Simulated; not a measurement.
# C2SiH4, r2SCAN: a self-consistent calculation at fixed positions

Program: an electronic-structure code (development build), plane waves with its own PAW datasets. The system is an isolated atom, molecule or cluster in a periodic box.

## Input

Lengths are in Å, energies in eV and positions fractional. Keys for the starting density, mixing and convergence are left out.

```yaml
crystal:
  lattice:
    - [10.092287, 0.0, 0.0]
    - [0.0, 11.667383, 0.0]
    - [0.0, 0.0, 10.844866]
  atoms:
    - { symbol: C, position: [0.612514043, 0.615095028, 0.380236378] }
    - { symbol: C, position: [0.563321671, 0.545890231, 0.450588161] }
    - { symbol: Si, position: [0.49601912, 0.431770403, 0.532216857] }
    - { symbol: H, position: [0.638176759, 0.687022848, 0.336714561] }
    - { symbol: H, position: [0.553570741, 0.312977152, 0.498092762] }
    - { symbol: H, position: [0.532833075, 0.440725787, 0.663285439] }
    - { symbol: H, position: [0.361823241, 0.417151166, 0.528946227] }
kpoints:
  mp_grid: { grid: [1, 1, 1], shift: [0.0, 0.0, 0.0] }
magnetization:
  spin_polarized: false
scf:
  occupations: { method: fermi_dirac }
  lower_state_search: "off"
hamiltonian:
  pseudopotentials: { kind: paw }
  xc: r2scan
basis:
  ecutwfc: 500
```

## Result

- Free energy: -1203.3990 eV per cell, -171.9141 eV per atom (its zero depends on the PAW datasets)
- Energy extrapolated to zero smearing: -1203.3990 eV per cell
- Valence electrons: 16
- k-points at the start of the run: 1
- Spin: not polarised

Electrons near each atom are the smooth valence density's integral over a sphere (radii in Å: C 1.06, Si 1.40, H 0.66). The spheres may overlap, only waves up to 11 Å⁻¹ are summed, and the values aren't ionic charges.

| Atom | Electrons |
|---|---|
| C 1 | 4.53 |
| C 2 | 4.50 |
| Si 3 | 4.41 |
| H 4 | 0.96 |
| H 5 | 0.70 |
| H 6 | 0.74 |
| H 7 | 0.80 |

Long-wave Fourier components of the smooth valence density, as its integral over the cell times exp(-iG·r), in electrons:

| h k l | d, Å | Re | Im |
|---|---|---|---|
| 0 1 0 | 11.667 | -12.5 | 1.22 |
| 0 0 1 | 10.845 | -12.9 | -2.84 |
| 1 0 0 | 10.092 | -13.1 | 4.37 |
| 0 1 1 | 7.943 | 13.5 | 1.43 |
| 0 1 -1 | 7.943 | 6.89 | -2.17 |
| 1 1 0 | 7.633 | 7.70 | -3.60 |
| 1 -1 0 | 7.633 | 12.9 | -2.55 |
| 1 0 1 | 7.388 | 13.2 | -1.22 |
| 1 0 -1 | 7.388 | 8.09 | -4.97 |
| 1 1 1 | 6.242 | -10.9 | 2.63 |
| 1 1 -1 | 6.242 | -2.34 | 1.81 |
| 1 -1 1 | 6.242 | -9.56 | -0.56 |
| 1 -1 -1 | 6.242 | -11.0 | 4.99 |
| 0 2 0 | 5.834 | 5.14 | -1.81 |

This state isn't known to be the ground state.
